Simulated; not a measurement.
# In2Te4K2, r2SCAN: a self-consistent calculation at fixed positions

Program: an electronic-structure code (development build), plane waves with its own PAW datasets. The cell is strained, with displaced atoms. It was generated, and needn't be a real material.

## Input

Lengths are in Å, energies in eV and positions fractional. Keys for the starting density, mixing and convergence are left out.

```yaml
crystal:
  lattice:
    - [-4.295987, 4.324054, 3.566298]
    - [4.422256, -4.274713, 3.654989]
    - [4.3568, 4.335526, -3.509412]
  atoms:
    - { symbol: In, position: [0.776235, 0.261368, 0.501941] }
    - { symbol: In, position: [0.244068, 0.764414, 0.494265] }
    - { symbol: Te, position: [0.689516, 0.161155, 0.833869] }
    - { symbol: Te, position: [0.188745, 0.327022, 0.513307] }
    - { symbol: Te, position: [0.320547, 0.84891, 0.142191] }
    - { symbol: Te, position: [0.804768, 0.66711, 0.496295] }
    - { symbol: K, position: [0.262863, 0.293273, 0.008681] }
    - { symbol: K, position: [0.751655, 0.7548, 0.035263] }
kpoints:
  mp_grid: { grid: [3, 3, 3], shift: [0.5, 0.5, 0.5] }
magnetization:
  spin_polarized: false
scf:
  occupations: { method: fermi_dirac }
  lower_state_search: "off"
hamiltonian:
  pseudopotentials: { kind: paw }
  xc: r2scan
basis:
  ecutwfc: 500
```

## Result

- Free energy: -42294.6913 eV per cell, -5286.8364 eV per atom (its zero depends on the PAW datasets)
- Energy extrapolated to zero smearing: -42294.6911 eV per cell
- Valence electrons: 108
- k-points at the start of the run: 14
- Spin: not polarised

Electrons near each atom are the smooth valence density's integral over a sphere (radii in Å: In 1.40, Te 1.40, K 1.40). The spheres may overlap, only waves up to 11 Å⁻¹ are summed, and the values aren't ionic charges.

| Atom | Electrons |
|---|---|
| In 1 | 11.46 |
| In 2 | 11.37 |
| Te 3 | 14.17 |
| Te 4 | 14.16 |
| Te 5 | 14.14 |
| Te 6 | 14.15 |
| K 7 | 7.83 |
| K 8 | 7.83 |

Long-wave Fourier components of the smooth valence density, as the integral over the cell of the density times exp(-iG·r), in electrons:

| h k l | d, Å | Re | Im |
|---|---|---|---|
| 0 0 1 | 6.205 | -19.4 | -0.31 |
| 1 -1 0 | 6.122 | -16.5 | 1.23 |
| 0 1 0 | 5.669 | 0.49 | -0.47 |
| 1 0 0 | 5.580 | 0.48 | 0.42 |
| 0 1 -1 | 5.509 | -1.88 | 1.75 |
| 1 0 -1 | 5.484 | -0.10 | -2.11 |
| 1 -1 -1 | 4.387 | 7.20 | 3.52 |
| 1 -1 1 | 4.329 | -1.88 | -0.68 |
| 1 1 -1 | 3.609 | 15.1 | 1.85 |
| 0 1 1 | 3.509 | 32.4 | 0.92 |
| 1 0 1 | 3.473 | -28.9 | -0.83 |
| 1 -2 0 | 3.461 | -39.6 | -0.91 |
| 1 -2 1 | 3.410 | 23.6 | -0.61 |
| 1 0 -2 | 3.403 | 28.7 | -3.61 |

This state isn't known to be the ground state.
